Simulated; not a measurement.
# O6Ba2YOs, a composed functional: a self-consistent calculation at fixed positions

Program: an electronic-structure code (development build), plane waves with its own PAW datasets. The cell is a known structure type with other elements put in, at an estimated volume. It was generated, and needn't be a real material.

## Input

Lengths are in Å, energies in eV and positions fractional. Keys for the starting density, mixing and convergence are left out.

```yaml
crystal:
  lattice:
    - [0.0, 4.23627923, 4.23627923]
    - [4.23627923, 0.0, 4.23627923]
    - [4.23627923, 4.23627923, 0.0]
  atoms:
    - { symbol: O, position: [0.7343, 0.2657, 0.2657] }
    - { symbol: O, position: [0.2657, 0.7343, 0.2657] }
    - { symbol: O, position: [0.2657, 0.7343, 0.7343] }
    - { symbol: O, position: [0.7343, 0.2657, 0.7343] }
    - { symbol: O, position: [0.2657, 0.2657, 0.7343] }
    - { symbol: O, position: [0.7343, 0.7343, 0.2657] }
    - { symbol: Ba, position: [0.25, 0.25, 0.25] }
    - { symbol: Ba, position: [0.75, 0.75, 0.75] }
    - { symbol: "Y", position: [0.0, 0.0, 0.0] }
    - { symbol: Os, position: [0.5, 0.5, 0.5] }
kpoints:
  mp_grid: { grid: [4, 4, 4], shift: [0.0, 0.0, 0.0] }
magnetization:
  spin_polarized: false
scf:
  occupations: { method: fermi_dirac }
  lower_state_search: "off"
hamiltonian:
  pseudopotentials: { kind: paw }
  xc: { exchange: { pbe: 0.4, rpbe: 0.6 }, correlation: pbe }
basis:
  ecutwfc: 420
```

## Result

- Free energy: -30576.3375 eV per cell, -3057.6338 eV per atom (its zero depends on the PAW datasets)
- Energy extrapolated to zero smearing: -30576.2238 eV per cell
- Valence electrons: 83
- k-points at the start of the run: 8
- Spin: not polarised

Electrons near each atom are the smooth valence density's integral over a sphere (radii in Å: O 0.95, Ba 1.40, Y 1.40, Os 1.40). The spheres may overlap, only waves up to 11 Å⁻¹ are summed, and the values aren't ionic charges.

| Atom | Electrons |
|---|---|
| O 1 | 5.69 |
| O 2 | 5.69 |
| O 3 | 5.69 |
| O 4 | 5.69 |
| O 5 | 5.69 |
| O 6 | 5.69 |
| Ba 7 | 7.36 |
| Ba 8 | 7.36 |
| Y 9 | 9.13 |
| Os 10 | 15.36 |

Long-wave Fourier components of the smooth valence density, as its integral over the cell times exp(-iG·r), in electrons:

| h k l | d, Å | Re | Im |
|---|---|---|---|
| 0 0 1 | 4.892 | -7.76 | 0.00 |
| 0 1 0 | 4.892 | -7.76 | 0.00 |
| 1 0 0 | 4.892 | -7.76 | 0.00 |
| 1 1 1 | 4.892 | -7.76 | 0.00 |
| 0 1 1 | 4.236 | 18.4 | 0.00 |
| 1 0 1 | 4.236 | 18.4 | 0.00 |
| 1 1 0 | 4.236 | 18.4 | 0.00 |
| 0 1 -1 | 2.995 | 12.2 | 0.00 |
| 1 0 -1 | 2.995 | 12.2 | 0.00 |
| 1 1 2 | 2.995 | 12.2 | 0.00 |
| 1 2 1 | 2.995 | 12.2 | 0.00 |
| 1 -1 0 | 2.995 | 12.2 | 0.00 |
| 2 1 1 | 2.995 | 12.2 | 0.00 |
| 0 1 2 | 2.555 | -2.33 | 0.00 |

This state isn't known to be the ground state.
